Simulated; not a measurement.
# Ni2HoSi2, PBE: a self-consistent calculation at fixed positions

Program: an electronic-structure code (development build), plane waves with its own PAW datasets. The cell is disordered. It was generated, and needn't be a real material.

## Input

Lengths are in Å, energies in eV and positions fractional. Keys for the starting density, mixing and convergence are left out.

```yaml
crystal:
  lattice:
    - [4.631094, -1.101935, 0.372519]
    - [-0.497214, 4.434136, 0.354888]
    - [0.688529, -0.149137, 4.305945]
  atoms:
    - { symbol: Ni, position: [0.341174, 0.732834, 0.727445] }
    - { symbol: Ni, position: [0.408217, 0.02492, 0.22732] }
    - { symbol: Ho, position: [0.996759, 0.375456, 0.323012] }
    - { symbol: Si, position: [0.428247, 0.264423, 0.736027] }
    - { symbol: Si, position: [0.866222, 0.820376, 0.716917] }
kpoints:
  mp_grid: { grid: [4, 4, 4], shift: [0.0, 0.0, 0.0] }
magnetization:
  spin_polarized: false
scf:
  occupations: { method: fermi_dirac }
  lower_state_search: "off"
hamiltonian:
  pseudopotentials: { kind: paw }
  xc: pbe
basis:
  ecutwfc: 420
```

## Result

- Free energy: -24269.1170 eV per cell, -4853.8234 eV per atom (its zero depends on the PAW datasets)
- Energy extrapolated to zero smearing: -24268.7620 eV per cell
- Valence electrons: 65
- k-points at the start of the run: 36
- Spin: not polarised

Electrons near each atom are the smooth valence density's integral over a sphere (radii in Å: Ni 1.38, Ho 1.40, Si 1.40). The spheres may overlap, only waves up to 11 Å⁻¹ are summed, and the values aren't ionic charges.

| Atom | Electrons |
|---|---|
| Ni 1 | 18.03 |
| Ni 2 | 17.67 |
| Ho 3 | 19.06 |
| Si 4 | 3.63 |
| Si 5 | 3.28 |

Long-wave Fourier components of the smooth valence density, as the integral over the cell of the density times exp(-iG·r), in electrons:

| h k l | d, Å | Re | Im |
|---|---|---|---|
| 1 0 0 | 4.350 | -5.49 | -20.7 |
| 0 0 1 | 4.210 | -7.90 | -10.5 |
| 0 1 0 | 4.197 | 2.69 | 1.22 |
| 1 -1 0 | 3.736 | -31.3 | 8.09 |
| 1 0 1 | 3.520 | -3.29 | -9.28 |
| 0 1 1 | 3.159 | -18.1 | -3.88 |
| 1 -1 1 | 2.981 | -3.82 | 3.21 |
| 0 1 -1 | 2.815 | 29.1 | 7.64 |
| 1 0 -1 | 2.694 | -9.93 | 7.84 |
| 1 -1 -1 | 2.639 | 11.9 | -14.4 |
| 1 1 0 | 2.603 | -9.16 | -18.4 |
| 1 1 1 | 2.481 | -7.46 | 32.5 |
| 2 -1 0 | 2.281 | 5.89 | 22.4 |
| 1 -2 0 | 2.214 | 1.37 | -11.5 |

This state isn't known to be the ground state. Spin polarisation was switched off, and a magnetic state may lie much lower.
